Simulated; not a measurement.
# MnSb, PBE: a self-consistent calculation at fixed positions

Program: an electronic-structure code (development build), plane waves with its own PAW datasets. The cell is a known structure type with other elements put in, at an estimated volume. It was generated, and needn't be a real material.

## Input

Lengths are in Å, energies in eV and positions fractional. Keys for the starting density, mixing and convergence are left out.

```yaml
crystal:
  lattice:
    - [0.0, 2.80874869, 2.80874869]
    - [2.80874869, 0.0, 2.80874869]
    - [2.80874869, 2.80874869, 0.0]
  atoms:
    - { symbol: Mn, position: [0.0, 0.0, 0.0], spin: -1.23 }
    - { symbol: Sb, position: [0.5, 0.5, 0.5] }
kpoints:
  mp_grid: { grid: [6, 6, 6], shift: [0.0, 0.0, 0.0] }
magnetization:
  spin_polarized: true
scf:
  occupations: { method: fermi_dirac, width: 0.0585 }
  lower_state_search: "off"
hamiltonian:
  pseudopotentials: { kind: paw }
  xc: pbe
basis:
  ecutwfc: 420
```

## Result

- Free energy: -10383.0259 eV per cell, -5191.5129 eV per atom (its zero depends on the PAW datasets)
- Valence electrons: 30
- Spin: collinear
- Total spin moment of the cell: about -3.9 μB

Electrons near each atom are the smooth valence density's integral over a sphere (radii in Å: Mn 1.40, Sb 1.40). The spheres may overlap, only waves up to 11 Å⁻¹ are summed, and the values aren't ionic charges. The spin moments are the program's own, from other spheres that don't overlap.

| Atom | Electrons | Spin moment, μB |
|---|---|---|
| Mn 1 | 14.09 | -3.82 |
| Sb 2 | 13.18 | 0.10 |

Long-wave Fourier components of the smooth valence density, as its integral over the cell times exp(-iG·r), in electrons:

| h k l | d, Å | Re | Im |
|---|---|---|---|
| 0 0 1 | 3.243 | 1.36 | 0.00 |
| 0 1 0 | 3.243 | 1.36 | 0.00 |
| 1 0 0 | 3.243 | 1.36 | 0.00 |
| 1 1 1 | 3.243 | 1.36 | 0.00 |
| 0 1 1 | 2.809 | 18.3 | 0.00 |
| 1 0 1 | 2.809 | 18.3 | 0.00 |
| 1 1 0 | 2.809 | 18.3 | 0.00 |
| 0 1 -1 | 1.986 | 13.3 | 0.00 |
| 1 0 -1 | 1.986 | 13.3 | 0.00 |
| 1 1 2 | 1.986 | 13.3 | 0.00 |
| 1 2 1 | 1.986 | 13.3 | 0.00 |
| 1 -1 0 | 1.986 | 13.3 | 0.00 |
| 2 1 1 | 1.986 | 13.3 | 0.00 |
| 0 1 2 | 1.694 | 1.57 | 0.00 |

This state isn't known to be the ground state.
